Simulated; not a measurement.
# PrS, PBE: a self-consistent calculation at fixed positions

Program: an electronic-structure code (development build), plane waves with its own PAW datasets. The cell is a known structure type with other elements put in, then strained and with its atoms displaced. It was generated, and needn't be a real material.

## Input

Lengths are in Å, energies in eV and positions fractional. Keys for the starting density, mixing and convergence are left out.

```yaml
crystal:
  lattice:
    - [-0.015556, 2.815759, 2.768]
    - [2.906016, -0.056916, 2.80936]
    - [2.853337, 2.80444, -0.004237]
  atoms:
    - { symbol: Pr, position: [0.99533, 0.994267, 0.005448] }
    - { symbol: S, position: [0.513609, 0.491057, 0.4896] }
kpoints:
  mp_grid: { grid: [6, 5, 6], shift: [0.5, 0.5, 0.5] }
magnetization:
  spin_polarized: false
scf:
  occupations: { method: fermi_dirac }
  lower_state_search: "off"
hamiltonian:
  pseudopotentials: { kind: paw }
  xc: pbe
basis:
  ecutwfc: 420
```

## Result

- Free energy: -7840.3925 eV per cell, -3920.1962 eV per atom (its zero depends on the PAW datasets)
- Energy extrapolated to zero smearing: -7840.1975 eV per cell
- Valence electrons: 19
- k-points at the start of the run: 90
- Spin: not polarised

Electrons near each atom are the smooth valence density's integral over a sphere (radii in Å: Pr 1.40, S 1.32). The spheres may overlap, only waves up to 11 Å⁻¹ are summed, and the values aren't ionic charges.

| Atom | Electrons |
|---|---|
| Pr 1 | 10.49 |
| S 2 | 5.48 |

Long-wave Fourier components of the smooth valence density, as its integral over the cell times exp(-iG·r), in electrons:

| h k l | d, Å | Re | Im |
|---|---|---|---|
| 0 1 0 | 3.335 | 3.31 | 0.06 |
| 1 0 0 | 3.270 | 3.26 | 0.45 |
| 0 0 1 | 3.255 | 3.23 | -0.42 |
| 1 1 1 | 3.248 | 3.22 | 0.09 |
| 0 1 1 | 2.887 | 7.76 | 0.31 |
| 1 0 1 | 2.838 | 7.54 | -0.07 |
| 1 1 0 | 2.790 | 7.29 | 0.26 |
| 1 -1 0 | 2.048 | 3.50 | -0.15 |
| 1 2 1 | 2.019 | 3.32 | 0.24 |
| 0 1 -1 | 2.006 | 3.25 | 0.16 |
| 1 1 2 | 2.000 | 3.23 | 0.08 |
| 1 0 -1 | 1.994 | 3.18 | 0.03 |
| 2 1 1 | 1.974 | 3.07 | 0.10 |
| 0 2 1 | 1.753 | 1.20 | 0.01 |

This state isn't known to be the ground state.
